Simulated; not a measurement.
# In2Se4Tl2, a composed functional: a self-consistent calculation at fixed positions

Program: an electronic-structure code (development build), plane waves with its own PAW datasets. The cell is strained, with displaced atoms. It was generated, and needn't be a real material.

## Input

Lengths are in Å, energies in eV and positions fractional. Keys for the starting density, mixing and convergence are left out.

```yaml
crystal:
  lattice:
    - [-4.091032, 4.073438, 3.375956]
    - [4.139338, -4.024491, 3.375199]
    - [4.032903, 3.966361, -3.31819]
  atoms:
    - { symbol: In, position: [0.758014, 0.228777, 0.423162] }
    - { symbol: In, position: [0.304949, 0.801946, 0.511668] }
    - { symbol: Se, position: [0.704419, 0.178957, 0.793129] }
    - { symbol: Se, position: [0.213265, 0.287805, 0.501866] }
    - { symbol: Se, position: [0.258263, 0.791381, 0.149578] }
    - { symbol: Se, position: [0.7887, 0.651589, 0.490436] }
    - { symbol: Tl, position: [0.251681, 0.263177, 0.050556] }
    - { symbol: Tl, position: [0.728185, 0.728315, 0.974149] }
kpoints:
  mp_grid: { grid: [4, 4, 3], shift: [0.5, 0.0, 0.5] }
magnetization:
  spin_polarized: false
scf:
  occupations: { method: fermi_dirac }
  lower_state_search: "off"
hamiltonian:
  pseudopotentials: { kind: paw }
  xc:
    exchange: { pbe: { weight: 1.0, kappa: 1.046, mu: 0.2002 } }
    correlation: pbesol
basis:
  ecutwfc: 420
```

## Result

- Free energy: -55930.2672 eV per cell, -6991.2834 eV per atom (its zero depends on the PAW datasets)
- Energy extrapolated to zero smearing: -55930.2639 eV per cell
- Valence electrons: 116
- k-points at the start of the run: 24
- Spin: not polarised

Electrons near each atom are the smooth valence density's integral over a sphere (radii in Å: In 1.40, Se 1.40, Tl 1.40). The spheres may overlap, only waves up to 11 Å⁻¹ are summed, and the values aren't ionic charges.

| Atom | Electrons |
|---|---|
| In 1 | 11.40 |
| In 2 | 11.65 |
| Se 3 | 15.14 |
| Se 4 | 14.87 |
| Se 5 | 15.14 |
| Se 6 | 14.90 |
| Tl 7 | 11.20 |
| Tl 8 | 11.17 |

Long-wave Fourier components of the smooth valence density, as the integral over the cell of the density times exp(-iG·r), in electrons:

| h k l | d, Å | Re | Im |
|---|---|---|---|
| 1 -1 0 | 5.772 | -6.16 | -2.10 |
| 0 0 1 | 5.689 | -16.0 | -4.26 |
| 0 1 0 | 5.241 | 0.74 | -1.84 |
| 1 0 0 | 5.207 | -2.60 | -0.10 |
| 1 0 -1 | 5.168 | 15.9 | 0.32 |
| 0 1 -1 | 5.133 | -5.16 | 3.39 |
| 1 -1 -1 | 4.085 | 8.06 | 2.08 |
| 1 -1 1 | 4.019 | 0.32 | 1.63 |
| 1 1 -1 | 3.375 | 12.7 | 9.57 |
| 1 -2 0 | 3.228 | -37.5 | 8.49 |
| 0 1 1 | 3.217 | 19.1 | 7.74 |
| 2 -1 -1 | 3.212 | -32.8 | 3.84 |
| 2 -1 0 | 3.204 | 17.7 | -4.02 |
| 1 0 1 | 3.192 | -23.5 | -6.41 |

This state isn't known to be the ground state.
